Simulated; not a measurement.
# Nd4Sb8Cu4, a composed functional: a self-consistent calculation at fixed positions

Program: an electronic-structure code (development build), plane waves with its own PAW datasets. The cell is a slab in vacuum. It was generated, and needn't be a real material.

## Input

Lengths are in Å, energies in eV and positions fractional. Keys for the starting density, mixing and convergence are left out.

```yaml
crystal:
  lattice:
    - [4.307358, 0.0, 0.0]
    - [-0.393112, 10.202129, 0.0]
    - [0.0, 0.0, 23.86953732]
  atoms:
    - { symbol: Nd, position: [0.295447, 0.255241, 0.44072236] }
    - { symbol: Nd, position: [0.329955, 0.236911, 0.64036918] }
    - { symbol: Nd, position: [0.714263, 0.734494, 0.36692935] }
    - { symbol: Nd, position: [0.836674, 0.761646, 0.53870822] }
    - { symbol: Sb, position: [0.292173, 0.64012, 0.44844017] }
    - { symbol: Sb, position: [0.349361, 0.666246, 0.64389758] }
    - { symbol: Sb, position: [0.703397, 0.349184, 0.36455375] }
    - { symbol: Sb, position: [0.88659, 0.346964, 0.53797386] }
    - { symbol: Sb, position: [0.224201, 0.489281, 0.35856222] }
    - { symbol: Sb, position: [0.321545, 0.483849, 0.533927] }
    - { symbol: Sb, position: [0.762046, 0.48582, 0.45807679] }
    - { symbol: Sb, position: [0.858475, 0.509231, 0.64147113] }
    - { symbol: Cu, position: [0.298893, 0.014331, 0.35610242] }
    - { symbol: Cu, position: [0.333528, 0.003169, 0.53812057] }
    - { symbol: Cu, position: [0.82928, 0.990639, 0.4646093] }
    - { symbol: Cu, position: [0.824232, 0.999417, 0.63622062] }
kpoints:
  mp_grid: { grid: [4, 2, 1], shift: [0.5, 0.0, 0.0] }
magnetization:
  spin_polarized: false
scf:
  occupations: { method: fermi_dirac }
hamiltonian:
  pseudopotentials: { kind: paw }
  xc: { exchange: r2scan, correlation: pbe }
efield:
  axis: 3
  dipole_correction: true
  amplitude: -0.019
basis:
  ecutwfc: 500
```

## Result

- Free energy: -107860.4427 eV per cell, -6741.2777 eV per atom (its zero depends on the PAW datasets)
- Energy extrapolated to zero smearing: -107859.6748 eV per cell
- Valence electrons: 252
- k-points at the start of the run: 4
- Spin: not polarised

Electrons near each atom are the smooth valence density's integral over a sphere (radii in Å: Nd 1.40, Sb 1.40, Cu 1.40). The spheres may overlap, only waves up to 11 Å⁻¹ are summed, and the values aren't ionic charges.

| Atom | Electrons |
|---|---|
| Nd 1 | 11.74 |
| Nd 2 | 11.45 |
| Nd 3 | 11.57 |
| Nd 4 | 11.49 |
| Sb 5 | 13.65 |
| Sb 6 | 13.17 |
| Sb 7 | 13.53 |
| Sb 8 | 13.72 |
| Sb 9 | 13.49 |
| Sb 10 | 13.76 |
| Sb 11 | 13.80 |
| Sb 12 | 13.26 |
| Cu 13 | 18.06 |
| Cu 14 | 18.15 |
| Cu 15 | 18.15 |
| Cu 16 | 18.10 |

Long-wave Fourier components of the smooth valence density, as its integral over the cell times exp(-iG·r), in electrons:

| h k l | d, Å | Re | Im |
|---|---|---|---|
| 0 0 1 | 23.869 | -200 | -2.98 |
| 0 0 2 | 11.935 | 82.6 | 5.70 |
| 0 1 0 | 10.202 | -14.7 | -3.67 |
| 0 1 1 | 9.381 | 7.95 | 7.12 |
| 0 1 -1 | 9.381 | 14.3 | -1.13 |
| 0 0 3 | 7.957 | 19.4 | -7.11 |
| 0 1 2 | 7.755 | 0.20 | -9.22 |
| 0 1 -2 | 7.755 | -7.24 | 6.63 |
| 0 1 3 | 6.274 | -3.57 | 9.30 |
| 0 1 -3 | 6.274 | -1.22 | -10.6 |
| 0 0 4 | 5.967 | -47.1 | 5.98 |
| 0 1 4 | 5.151 | 1.54 | -6.45 |
| 0 1 -4 | 5.151 | 6.50 | 10.4 |
| 0 2 0 | 5.101 | 59.5 | 2.17 |

This state isn't known to be the ground state.
